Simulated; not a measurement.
# AuCrS2, a composed functional: a self-consistent calculation at fixed positions

Program: an electronic-structure code (development build), plane waves with its own PAW datasets. The cell is a known structure type with other elements put in, at an estimated volume. It was generated, and needn't be a real material.

## Input

Lengths are in Å, energies in eV and positions fractional. Keys for the starting density, mixing and convergence are left out.

```yaml
crystal:
  lattice:
    - [1.787553, 3.09613, 0.0]
    - [-1.787553, 3.09613, 0.0]
    - [0.0, -2.064087, 6.388135]
  atoms:
    - { symbol: Au, position: [0.1475, 0.1475, 0.4425] }
    - { symbol: Cr, position: [0.0, 0.0, 0.0], spin: 3.0 }
    - { symbol: S, position: [0.2661, 0.2661, 0.7983] }
    - { symbol: S, position: [0.7417, 0.7417, 0.2251] }
kpoints:
  mp_grid: { grid: [4, 4, 2], shift: [0, 0, 0] }
magnetization:
  spin_polarized: true
scf:
  occupations: { method: fermi_dirac }
hamiltonian:
  pseudopotentials: { kind: paw }
  xc:
    exchange: pbe
    correlation: pbe
    exx: [{ coeff: 0.308, omega: 1.186 }, { coeff: 0.096 }]
basis:
  ecutwfc: 420
```

## Result

The hybrid ran on the mesh above. Its free energy and density were then corrected to a 6×6×3 mesh, by adding the change that a PBE run showed between the two meshes.

- Free energy: -18334.9330 eV per cell, -4583.7332 eV per atom (its zero depends on the PAW datasets)
- Valence electrons: 45
- k-points at the start of the run: 14
- Spin: collinear
- Total spin moment of the cell: about 3.0 μB

Electrons near each atom are the smooth valence density's integral over a sphere (radii in Å: Au 1.40, Cr 1.40, S 1.32). The spheres may overlap, only waves up to 11 Å⁻¹ are summed, and the values aren't ionic charges. The spin moments are the program's own, from other spheres that don't overlap.

| Atom | Electrons | Spin moment, μB |
|---|---|---|
| Au 1 | 18.05 | -0.02 |
| Cr 2 | 13.25 | 2.90 |
| S 3 | 5.55 | -0.11 |
| S 4 | 5.57 | -0.07 |

Long-wave Fourier components of the smooth valence density, as its integral over the cell times exp(-iG·r), in electrons:

| h k l | d, Å | Re | Im |
|---|---|---|---|
| 0 0 1 | 6.388 | -1.00 | -6.09 |
| 0 0 2 | 3.194 | 13.9 | 8.95 |
| 1 1 -1 | 3.057 | 16.1 | 9.50 |
| 0 1 0 | 3.057 | 16.1 | -9.50 |
| 1 0 0 | 3.057 | 16.1 | -9.50 |
| 0 1 -1 | 2.946 | 1.01 | 10.8 |
| 1 0 -1 | 2.946 | 1.01 | 10.8 |
| 1 1 0 | 2.946 | 1.01 | -10.8 |
| 0 1 1 | 2.600 | 3.51 | 5.10 |
| 1 0 1 | 2.600 | 3.51 | 5.10 |
| 1 1 -2 | 2.600 | 3.51 | -5.10 |
| 0 1 -2 | 2.409 | 5.92 | -9.44 |
| 1 0 -2 | 2.409 | 5.92 | -9.44 |
| 1 1 1 | 2.409 | 5.92 | 9.44 |

This state isn't known to be the ground state.
